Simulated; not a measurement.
# Cu8Zn2Yb2, PBE +U: a self-consistent calculation at fixed positions

Program: an electronic-structure code (development build), plane waves with its own PAW datasets. The cell is a known structure type with other elements put in, at an estimated volume. It was generated, and needn't be a real material.

## Input

Lengths are in Å, energies in eV and positions fractional. Keys for the starting density, mixing and convergence are left out.

```yaml
crystal:
  lattice:
    - [3.43586156, 3.43586156, 6.87172313]
    - [6.87172313, 3.43586156, 3.43586156]
    - [3.43586156, 6.87172313, 3.43586156]
  atoms:
    - { symbol: Cu, position: [0.187065, 0.187065, 0.187065] }
    - { symbol: Cu, position: [0.687065, 0.687065, 0.687065] }
    - { symbol: Cu, position: [0.438805, 0.935325, 0.438805] }
    - { symbol: Cu, position: [0.938805, 0.435325, 0.938805] }
    - { symbol: Cu, position: [0.435325, 0.938805, 0.938805] }
    - { symbol: Cu, position: [0.935325, 0.438805, 0.438805] }
    - { symbol: Cu, position: [0.438805, 0.438805, 0.935325] }
    - { symbol: Cu, position: [0.938805, 0.938805, 0.435325] }
    - { symbol: Zn, position: [0.0, 0.0, 0.0] }
    - { symbol: Zn, position: [0.5, 0.5, 0.5] }
    - { symbol: Yb, position: [0.375, 0.375, 0.375] }
    - { symbol: Yb, position: [0.875, 0.875, 0.875] }
kpoints:
  mp_grid: { grid: [4, 4, 4], shift: [0.0, 0.0, 0.0] }
magnetization:
  spin_polarized: true
scf:
  occupations: { method: cold, width: 0.0129 }
hamiltonian:
  pseudopotentials: { kind: paw }
  xc: pbe
  hubbard:
    projectors: all-electron-ortho-atomic
    sites: [{ species: Yb, l: f, u_eff: 4.09 }]
basis:
  ecutwfc: 420
```

## Result

- Free energy: -87229.5955 eV per cell, -7269.1330 eV per atom (its zero depends on the PAW datasets)
- Energy extrapolated to zero smearing: -87229.5951 eV per cell
- Valence electrons: 224
- k-points at the start of the run: 13
- Spin: collinear

Electrons near each atom are the smooth valence density's integral over a sphere (radii in Å: Cu 1.40, Zn 1.40, Yb 1.40). The spheres may overlap, only waves up to 11 Å⁻¹ are summed, and the values aren't ionic charges. The spin moments are the program's own, from other spheres that don't overlap.

| Atom | Electrons | Spin moment, μB |
|---|---|---|
| Cu 1 | 19.00 | 0.01 |
| Cu 2 | 19.00 | 0.01 |
| Cu 3 | 19.00 | 0.01 |
| Cu 4 | 19.00 | 0.01 |
| Cu 5 | 19.00 | 0.01 |
| Cu 6 | 19.00 | 0.01 |
| Cu 7 | 19.00 | 0.01 |
| Cu 8 | 19.00 | 0.01 |
| Zn 9 | 11.22 | 0.01 |
| Zn 10 | 11.22 | 0.01 |
| Yb 11 | 22.26 | 0.03 |
| Yb 12 | 22.26 | 0.03 |

Long-wave Fourier components of the smooth valence density, as its integral over the cell times exp(-iG·r), in electrons:

| h k l | d, Å | Re | Im |
|---|---|---|---|
| 0 1 1 | 3.967 | -25.7 | -8.53 |
| 1 0 1 | 3.967 | -25.7 | -8.53 |
| 1 1 0 | 3.967 | -25.7 | -8.53 |
| 2 2 2 | 3.967 | -25.7 | 8.53 |
| 1 1 2 | 3.436 | -18.8 | 0.01 |
| 2 1 1 | 3.436 | -18.8 | 0.01 |
| 1 2 1 | 3.436 | -18.8 | 0.01 |
| 1 0 -1 | 2.429 | 43.3 | 0.00 |
| 1 -1 0 | 2.429 | 43.3 | 0.00 |
| 0 1 -1 | 2.429 | 43.3 | 0.00 |
| 2 3 3 | 2.429 | 43.3 | 0.00 |
| 3 3 2 | 2.429 | 43.3 | 0.00 |
| 3 2 3 | 2.429 | 43.3 | 0.00 |
| 2 0 0 | 2.072 | 46.2 | 57.5 |

This state isn't known to be the ground state.
